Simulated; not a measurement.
# YbSi2, PBEsol with spin-orbit coupling: a self-consistent calculation at fixed positions

Program: an electronic-structure code (development build), plane waves with its own PAW datasets. The cell is strained, with displaced atoms. It was generated, and needn't be a real material.

## Input

Lengths are in Å, energies in eV and positions fractional. Keys for the starting density, mixing and convergence are left out.

```yaml
crystal:
  lattice:
    - [1.895397, 3.285679, -0.000161]
    - [-1.891715, 3.283553, 0.011486]
    - [-0.012668, 0.007112, 4.107385]
  atoms:
    - { symbol: Yb, position: [0.979103, 0.017279, 0.983096], spin: 1, spin_axis: [-0.00308, 0.00173, 0.99999] }
    - { symbol: Si, position: [0.378506, 0.316816, 0.473853] }
    - { symbol: Si, position: [0.596656, 0.699466, 0.538132] }
kpoints:
  mp_grid: { grid: [6, 6, 5], shift: [0.0, 0.0, 0.0] }
magnetization:
  noncollinear: true
  spin_orbit: true
scf:
  occupations: { method: fermi_dirac, width: 0.0608 }
hamiltonian:
  pseudopotentials: { kind: paw_fr }
  xc: pbesol
basis:
  ecutwfc: 420
```

## Result

- Free energy: -14935.5493 eV per cell, -4978.5164 eV per atom (its zero depends on the PAW datasets)
- Energy extrapolated to zero smearing: -14935.5378 eV per cell
- Valence electrons: 32
- k-points at the start of the run: 180
- Spin: spinor wavefunctions, with every site's spin moment under 0.01 μB

Electrons near each atom are the smooth valence density's integral over a sphere (radii in Å: Yb 1.40, Si 1.40). The spheres may overlap, only waves up to 11 Å⁻¹ are summed, and the values aren't ionic charges.

| Atom | Electrons |
|---|---|
| Yb 1 | 22.22 |
| Si 2 | 4.06 |
| Si 3 | 4.08 |

Long-wave Fourier components of the smooth valence density, as its integral over the cell times exp(-iG·r), in electrons:

| h k l | d, Å | Re | Im |
|---|---|---|---|
| 0 0 1 | 4.107 | 15.0 | 2.21 |
| 1 1 0 | 3.285 | 16.4 | 0.37 |
| 1 0 0 | 3.283 | 14.9 | 2.09 |
| 0 1 0 | 3.279 | 16.2 | -1.82 |
| 0 1 1 | 2.572 | 14.9 | -0.04 |
| 1 1 1 | 2.570 | 15.2 | 1.90 |
| 1 0 -1 | 2.569 | 16.0 | 0.51 |
| 1 1 -1 | 2.561 | 14.8 | -1.23 |
| 1 0 1 | 2.560 | 15.2 | 3.50 |
| 0 1 -1 | 2.554 | 15.0 | -3.14 |
| 0 0 2 | 2.054 | 12.1 | 2.53 |
| 2 1 0 | 1.897 | 10.9 | 1.69 |
| 1 2 0 | 1.895 | 10.9 | -0.95 |
| 1 -1 0 | 1.893 | 10.7 | 2.62 |

This state isn't known to be the ground state.
